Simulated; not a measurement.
# PrB2Co3, a composed functional: a self-consistent calculation at fixed positions

Program: an electronic-structure code (development build), plane waves with its own PAW datasets. The cell is a known structure type with other elements put in, at an estimated volume. It was generated, and needn't be a real material.

## Input

Lengths are in Å, energies in eV and positions fractional. Keys for the starting density, mixing and convergence are left out.

```yaml
crystal:
  lattice:
    - [2.557393, 4.429532, 0.0]
    - [-2.557393, 4.429532, 0.0]
    - [0.0, 0.0, 3.093877]
  atoms:
    - { symbol: Pr, position: [0.0, 0.0, 0.0] }
    - { symbol: B, position: [0.3333, 0.3334, 0.0] }
    - { symbol: B, position: [0.6666, 0.6667, 0.0] }
    - { symbol: Co, position: [0.5, 0.5, 0.5] }
    - { symbol: Co, position: [0.5, 0.0, 0.5] }
    - { symbol: Co, position: [0.0, 0.5, 0.5] }
kpoints:
  mp_grid: { grid: [2, 2, 4], shift: [0, 0, 0] }
magnetization:
  spin_polarized: false
scf:
  occupations: { method: fermi_dirac, width: 0.0222 }
hamiltonian:
  pseudopotentials: { kind: paw }
  xc:
    exchange: pbe
    correlation: pbe
    exx: { coeff: 0.124, omega: 0.3 }
basis:
  ecutwfc: 420
```

## Result

The hybrid ran on the mesh above. Its free energy and density were then corrected to a 4×4×6 mesh, by adding the change that a PBE run showed between the two meshes.

- Free energy: -22623.4560 eV per cell, -3770.5760 eV per atom (its zero depends on the PAW datasets)
- Valence electrons: 70
- Spin: not polarised

Electrons near each atom are the smooth valence density's integral over a sphere (radii in Å: Pr 1.40, B 1.15, Co 1.39). The spheres may overlap, only waves up to 11 Å⁻¹ are summed, and the values aren't ionic charges.

| Atom | Electrons |
|---|---|
| Pr 1 | 10.48 |
| B 2 | 2.82 |
| B 3 | 2.82 |
| Co 4 | 17.17 |
| Co 5 | 17.17 |
| Co 6 | 17.17 |

Long-wave Fourier components of the smooth valence density, as its integral over the cell times exp(-iG·r), in electrons:

| h k l | d, Å | Re | Im |
|---|---|---|---|
| 0 1 0 | 4.429 | -8.27 | 0.00 |
| 1 0 0 | 4.429 | -8.27 | 0.00 |
| 1 1 0 | 4.429 | -8.27 | 0.00 |
| 0 0 1 | 3.094 | -29.8 | 0.00 |
| 1 -1 0 | 2.557 | -5.42 | 0.00 |
| 2 1 0 | 2.557 | -5.41 | 0.00 |
| 1 2 0 | 2.557 | -5.41 | 0.00 |
| 1 0 1 | 2.536 | 14.6 | 0.00 |
| 1 0 -1 | 2.536 | 14.6 | 0.00 |
| 0 1 1 | 2.536 | 14.6 | 0.00 |
| 0 1 -1 | 2.536 | 14.6 | 0.00 |
| 1 1 1 | 2.536 | 14.6 | 0.00 |
| 1 1 -1 | 2.536 | 14.6 | 0.00 |
| 0 2 0 | 2.215 | 33.6 | 0.00 |

A later search on this cell and these settings reached a lower state, so the state above isn't the ground state.
